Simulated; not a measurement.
# Se, PBE: a self-consistent calculation at fixed positions

Program: an electronic-structure code (development build), plane waves with its own PAW datasets. The system is an isolated atom, molecule or cluster in a periodic box.

## Input

Lengths are in Å, energies in eV and positions fractional. Keys for the starting density, mixing and convergence are left out.

```yaml
crystal:
  lattice:
    - [10.433852, 0.0, 0.0]
    - [0.0, 8.963497, 0.0]
    - [0.0, 0.0, 8.730988]
  atoms:
    - { symbol: Se, position: [0.797275, 0.856966, 0.814237] }
kpoints:
  mp_grid: { grid: [1, 1, 1], shift: [0.0, 0.0, 0.0] }
magnetization:
  spin_polarized: false
scf:
  occupations: { method: fermi_dirac }
  lower_state_search: "off"
hamiltonian:
  pseudopotentials: { kind: paw }
  xc: pbe
basis:
  ecutwfc: 420
```

## Result

- Free energy: -5465.9646 eV per cell, -5465.9646 eV per atom (its zero depends on the PAW datasets)
- Energy extrapolated to zero smearing: -5465.7736 eV per cell
- Valence electrons: 16
- k-points at the start of the run: 1
- Spin: not polarised

Electrons near each atom are the smooth valence density's integral over a sphere (radii in Å: Se 1.40). The spheres may overlap, only waves up to 11 Å⁻¹ are summed, and the values aren't ionic charges.

| Atom | Electrons |
|---|---|
| Se 1 | 14.45 |

Long-wave Fourier components of the smooth valence density, as its integral over the cell times exp(-iG·r), in electrons:

| h k l | d, Å | Re | Im |
|---|---|---|---|
| 1 0 0 | 10.434 | 4.50 | 14.7 |
| 0 1 0 | 8.963 | 9.43 | 11.9 |
| 0 0 1 | 8.731 | 5.93 | 13.9 |
| 1 1 0 | 6.799 | -8.25 | 12.0 |
| 1 -1 0 | 6.799 | 13.6 | 5.34 |
| 1 0 1 | 6.696 | -11.1 | 9.38 |
| 1 0 -1 | 6.696 | 14.5 | 1.55 |
| 0 1 1 | 6.254 | -6.82 | 12.6 |
| 0 1 -1 | 6.254 | 13.8 | -3.81 |
| 1 1 1 | 5.364 | -13.6 | -2.73 |
| 1 1 -1 | 5.364 | 7.42 | 11.7 |
| 1 -1 1 | 5.364 | 0.40 | 13.8 |
| 1 -1 -1 | 5.364 | 9.73 | -9.86 |
| 2 0 0 | 5.217 | -11.4 | 7.69 |

This state isn't known to be the ground state.
